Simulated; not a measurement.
# NbC3H9Cl, r2SCAN: a self-consistent calculation at fixed positions

Program: an electronic-structure code (development build), plane waves with its own PAW datasets. The system is an isolated atom, molecule or cluster in a periodic box.

## Input

Lengths are in Å, energies in eV and positions fractional. Keys for the starting density, mixing and convergence are left out.

```yaml
crystal:
  lattice:
    - [14.579737, 0.0, 0.0]
    - [0.0, 14.579737, 0.0]
    - [0.0, 0.0, 14.579737]
  atoms:
    - { symbol: Nb, position: [0.5, 0.5, 0.5] }
    - { symbol: C, position: [0.592045755, 0.592045755, 0.592045755] }
    - { symbol: H, position: [0.577478291, 0.577478291, 0.663912502] }
    - { symbol: H, position: [0.663912502, 0.577478291, 0.577478291] }
    - { symbol: H, position: [0.577478291, 0.663912502, 0.577478291] }
    - { symbol: C, position: [0.592045755, 0.407954245, 0.407954245] }
    - { symbol: H, position: [0.635101098, 0.364898902, 0.451333112] }
    - { symbol: H, position: [0.548666888, 0.364898902, 0.364898902] }
    - { symbol: H, position: [0.635101098, 0.451333112, 0.364898902] }
    - { symbol: C, position: [0.407954245, 0.592045755, 0.407954245] }
    - { symbol: H, position: [0.364898902, 0.635101098, 0.451333112] }
    - { symbol: H, position: [0.451333112, 0.635101098, 0.364898902] }
    - { symbol: H, position: [0.364898902, 0.548666888, 0.364898902] }
    - { symbol: Cl, position: [0.401237018, 0.401237018, 0.598762982] }
kpoints:
  mp_grid: { grid: [1, 1, 1], shift: [0.0, 0.0, 0.0] }
magnetization:
  spin_polarized: false
scf:
  occupations: { method: gaussian, width: 0.0497 }
  lower_state_search: "off"
hamiltonian:
  pseudopotentials: { kind: paw }
  xc: r2scan
basis:
  ecutwfc: 500
```

## Result

- Free energy: -6546.0408 eV per cell, -467.5743 eV per atom (its zero depends on the PAW datasets)
- Energy extrapolated to zero smearing: -6546.0185 eV per cell
- Valence electrons: 41
- k-points at the start of the run: 1
- Spin: not polarised

Electrons near each atom are the smooth valence density's integral over a sphere (radii in Å: Nb 1.40, C 1.06, H 0.66, Cl 1.28). The spheres may overlap, only waves up to 11 Å⁻¹ are summed, and the values aren't ionic charges.

| Atom | Electrons |
|---|---|
| Nb 1 | 11.02 |
| C 2 | 4.39 |
| H 3 | 0.86 |
| H 4 | 0.87 |
| H 5 | 0.87 |
| C 6 | 4.38 |
| H 7 | 0.87 |
| H 8 | 0.87 |
| H 9 | 0.87 |
| C 10 | 4.38 |
| H 11 | 0.87 |
| H 12 | 0.87 |
| H 13 | 0.87 |
| Cl 14 | 6.17 |

Long-wave Fourier components of the smooth valence density, as its integral over the cell times exp(-iG·r), in electrons:

| h k l | d, Å | Re | Im |
|---|---|---|---|
| 0 0 1 | 14.580 | -34.6 | 0.14 |
| 0 1 0 | 14.580 | -34.6 | -0.16 |
| 1 0 0 | 14.580 | -34.6 | -0.16 |
| 0 1 1 | 10.309 | 29.6 | 0.00 |
| 0 1 -1 | 10.309 | 29.3 | 0.18 |
| 1 0 1 | 10.309 | 29.6 | 0.00 |
| 1 0 -1 | 10.309 | 29.3 | 0.18 |
| 1 1 0 | 10.309 | 29.3 | 0.18 |
| 1 -1 0 | 10.309 | 29.6 | 0.00 |
| 1 1 1 | 8.418 | -25.4 | -4.70 |
| 1 1 -1 | 8.418 | -25.0 | 4.49 |
| 1 -1 1 | 8.418 | -25.3 | 4.75 |
| 1 -1 -1 | 8.418 | -25.3 | -4.75 |
| 0 0 2 | 7.290 | 19.4 | -0.24 |

This state isn't known to be the ground state.
